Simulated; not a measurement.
# O8As2Tb2, LDA: a self-consistent calculation at fixed positions

Program: an electronic-structure code (development build), plane waves with its own PAW datasets. The cell is a known structure type with other elements put in, at an estimated volume. It was generated, and needn't be a real material.

## Input

Lengths are in Å, energies in eV and positions fractional. Keys for the starting density, mixing and convergence are left out.

```yaml
crystal:
  lattice:
    - [-3.57577531, 3.57577531, 3.19151758]
    - [3.57577531, -3.57577531, 3.19151758]
    - [3.57577531, 3.57577531, -3.19151758]
  atoms:
    - { symbol: O, position: [0.508, 0.327, 0.181] }
    - { symbol: O, position: [0.077, 0.396, 0.319] }
    - { symbol: O, position: [0.146, 0.327, 0.819] }
    - { symbol: O, position: [0.077, 0.758, 0.681] }
    - { symbol: O, position: [0.242, 0.923, 0.319] }
    - { symbol: O, position: [0.673, 0.492, 0.819] }
    - { symbol: O, position: [0.604, 0.923, 0.681] }
    - { symbol: O, position: [0.673, 0.854, 0.181] }
    - { symbol: As, position: [0.5, 0.5, 0.0] }
    - { symbol: As, position: [0.25, 0.75, 0.5] }
    - { symbol: Tb, position: [0.0, 0.0, 0.0] }
    - { symbol: Tb, position: [0.75, 0.25, 0.5] }
kpoints:
  mp_grid: { grid: [4, 4, 4], shift: [0.5, 0.5, 0.5] }
magnetization:
  spin_polarized: false
scf:
  occupations: { method: fermi_dirac }
  lower_state_search: "off"
hamiltonian:
  pseudopotentials: { kind: paw }
  xc: lda
basis:
  ecutwfc: 420
```

## Result

- Free energy: -33453.9552 eV per cell, -2787.8296 eV per atom (its zero depends on the PAW datasets)
- Energy extrapolated to zero smearing: -33453.0612 eV per cell
- Valence electrons: 116
- k-points at the start of the run: 11
- Spin: not polarised

Electrons near each atom are the smooth valence density's integral over a sphere (radii in Å: O 0.95, As 1.40, Tb 1.40). The spheres may overlap, only waves up to 11 Å⁻¹ are summed, and the values aren't ionic charges.

| Atom | Electrons |
|---|---|
| O 1 | 5.74 |
| O 2 | 5.74 |
| O 3 | 5.74 |
| O 4 | 5.74 |
| O 5 | 5.74 |
| O 6 | 5.74 |
| O 7 | 5.74 |
| O 8 | 5.74 |
| As 9 | 16.66 |
| As 10 | 16.66 |
| Tb 11 | 16.80 |
| Tb 12 | 16.80 |

Long-wave Fourier components of the smooth valence density, as its integral over the cell times exp(-iG·r), in electrons:

| h k l | d, Å | Re | Im |
|---|---|---|---|
| 0 1 0 | 4.762 | 1.21 | -1.21 |
| 0 1 -1 | 4.762 | 1.21 | 1.21 |
| 1 0 0 | 4.762 | 1.21 | 1.21 |
| 1 0 -1 | 4.762 | 1.21 | -1.21 |
| 1 -1 1 | 3.576 | 54.4 | 0.00 |
| 1 -1 -1 | 3.576 | 54.4 | 0.00 |
| 1 0 1 | 2.859 | -5.60 | 5.60 |
| 0 1 1 | 2.859 | -5.60 | -5.60 |
| 0 1 -2 | 2.859 | -5.60 | 5.60 |
| 1 0 -2 | 2.859 | -5.60 | -5.60 |
| 1 -2 0 | 2.859 | -5.60 | 5.60 |
| 1 -2 1 | 2.859 | -5.60 | -5.60 |
| 2 -1 0 | 2.859 | -5.60 | 5.60 |
| 2 -1 -1 | 2.859 | -5.60 | -5.60 |

This state isn't known to be the ground state.
